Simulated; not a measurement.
# As2C5N6, a composed functional: a self-consistent calculation at fixed positions

Program: an electronic-structure code (development build), plane waves with its own PAW datasets. The cell is a crystal's, with a point defect. It was generated, and needn't be a real material.

## Input

Lengths are in Å, energies in eV and positions fractional. Keys for the starting density, mixing and convergence are left out.

```yaml
crystal:
  lattice:
    - [4.61348, 3.44092, -0.006122]
    - [4.614128, -3.441783, 0.020355]
    - [1.726108, 0.033413, -8.765415]
  atoms:
    - { symbol: As, position: [0.289008, 0.297679, 0.736125] }
    - { symbol: As, position: [0.710826, 0.704746, 0.258361] }
    - { symbol: C, position: [0.43819, 0.016417, 0.637725] }
    - { symbol: C, position: [0.983841, 0.555694, 0.359765] }
    - { symbol: "N", position: [0.384704, 0.989935, 0.050434] }
    - { symbol: "N", position: [0.008355, 0.618806, 0.952253] }
    - { symbol: C, position: [0.770014, 0.014008, 0.254292] }
    - { symbol: "N", position: [0.784826, 0.230989, 0.760319] }
    - { symbol: "N", position: [0.775156, 0.205437, 0.248021] }
    - { symbol: "N", position: [0.514707, 0.854084, 0.557709] }
    - { symbol: "N", position: [0.141041, 0.484063, 0.441154] }
    - { symbol: C, position: [0.3546, 0.071514, 0.92745] }
    - { symbol: C, position: [0.91896, 0.658947, 0.068561] }
kpoints:
  mp_grid: { grid: [4, 4, 2], shift: [0.5, 0.5, 0.0] }
magnetization:
  spin_polarized: false
scf:
  occupations: { method: gaussian, width: 0.2315 }
  lower_state_search: "off"
hamiltonian:
  pseudopotentials: { kind: paw }
  xc: { exchange: rpw86, correlation: lyp }
basis:
  ecutwfc: 420
```

## Result

- Free energy: -13372.4698 eV per cell, -1028.6515 eV per atom (its zero depends on the PAW datasets)
- Energy extrapolated to zero smearing: -13372.3403 eV per cell
- Valence electrons: 80
- k-points at the start of the run: 16
- Spin: not polarised

Electrons near each atom are the smooth valence density's integral over a sphere (radii in Å: As 1.40, C 1.06, N 1.02). The spheres may overlap, only waves up to 11 Å⁻¹ are summed, and the values aren't ionic charges.

| Atom | Electrons |
|---|---|
| As 1 | 13.96 |
| As 2 | 14.53 |
| C 3 | 4.57 |
| C 4 | 4.62 |
| N 5 | 5.27 |
| N 6 | 5.37 |
| C 7 | 4.95 |
| N 8 | 4.08 |
| N 9 | 5.40 |
| N 10 | 5.12 |
| N 11 | 5.14 |
| C 12 | 4.68 |
| C 13 | 4.90 |

Long-wave Fourier components of the smooth valence density, as its integral over the cell times exp(-iG·r), in electrons:

| h k l | d, Å | Re | Im |
|---|---|---|---|
| 0 0 1 | 8.768 | 0.44 | -3.87 |
| 0 1 0 | 5.484 | -1.55 | -0.27 |
| 1 0 0 | 5.475 | -3.56 | 3.79 |
| 1 0 1 | 4.922 | 31.7 | -6.76 |
| 0 1 1 | 4.898 | 27.9 | 3.86 |
| 1 1 0 | 4.528 | -34.8 | 3.06 |
| 0 1 -1 | 4.435 | -19.3 | -1.65 |
| 1 0 -1 | 4.409 | -23.3 | 6.76 |
| 0 0 2 | 4.384 | -19.1 | -0.20 |
| 1 1 1 | 4.380 | -5.29 | -0.57 |
| 1 1 -1 | 3.741 | 5.92 | 0.56 |
| 1 0 2 | 3.646 | 2.57 | -4.36 |
| 0 1 2 | 3.624 | 2.23 | 2.65 |
| 1 1 2 | 3.503 | -4.30 | -1.71 |

This state isn't known to be the ground state.
